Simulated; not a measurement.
# Cs2InNd, r2SCAN: a self-consistent calculation at fixed positions

Program: an electronic-structure code (development build), plane waves with its own PAW datasets. The cell is a known structure type with other elements put in, then strained and with its atoms displaced. It was generated, and needn't be a real material.

## Input

Lengths are in Å, energies in eV and positions fractional. Keys for the starting density, mixing and convergence are left out.

```yaml
crystal:
  lattice:
    - [-0.074063, 4.172915, 4.245529]
    - [4.134108, -0.129028, 4.300493]
    - [4.025079, 4.118851, -0.019999]
  atoms:
    - { symbol: Cs, position: [0.245391, 0.250801, 0.245765] }
    - { symbol: Cs, position: [0.761153, 0.729882, 0.763109] }
    - { symbol: In, position: [0.977007, 0.00057, 0.013411] }
    - { symbol: Nd, position: [0.506383, 0.524796, 0.465865] }
kpoints:
  mp_grid: { grid: [4, 4, 4], shift: [0.0, 0.0, 0.5] }
magnetization:
  spin_polarized: false
scf:
  occupations: { method: gaussian, width: 0.0514 }
  lower_state_search: standard
hamiltonian:
  pseudopotentials: { kind: paw }
  xc: r2scan
basis:
  ecutwfc: 500
```

## Result

- Free energy: -24323.3416 eV per cell, -6080.8354 eV per atom (its zero depends on the PAW datasets)
- Energy extrapolated to zero smearing: -24323.3152 eV per cell
- Valence electrons: 45
- k-points at the start of the run: 32
- Spin: not polarised

Electrons near each atom are the smooth valence density's integral over a sphere (radii in Å: Cs 1.40, In 1.40, Nd 1.40). The spheres may overlap, only waves up to 11 Å⁻¹ are summed, and the values aren't ionic charges.

| Atom | Electrons |
|---|---|
| Cs 1 | 6.73 |
| Cs 2 | 6.74 |
| In 3 | 11.44 |
| Nd 4 | 11.59 |

Long-wave Fourier components of the smooth valence density, as its integral over the cell times exp(-iG·r), in electrons:

| h k l | d, Å | Re | Im |
|---|---|---|---|
| 0 1 0 | 4.965 | -0.20 | 1.52 |
| 1 0 0 | 4.881 | 0.92 | 1.93 |
| 0 0 1 | 4.793 | 1.28 | -3.05 |
| 1 1 1 | 4.764 | 0.06 | 0.40 |
| 1 1 0 | 4.282 | 8.80 | -0.86 |
| 1 0 1 | 4.207 | 8.93 | 2.65 |
| 0 1 1 | 4.114 | 8.93 | -0.60 |
| 0 1 -1 | 3.027 | 19.6 | -1.30 |
| 1 -1 0 | 3.008 | 19.8 | 1.41 |
| 1 2 1 | 2.978 | 19.7 | -0.09 |
| 2 1 1 | 2.975 | 19.5 | 1.30 |
| 1 0 -1 | 2.955 | 19.1 | 0.08 |
| 1 1 2 | 2.879 | 18.6 | 1.19 |
| 1 2 0 | 2.598 | 1.61 | 2.79 |

This state isn't known to be the ground state.
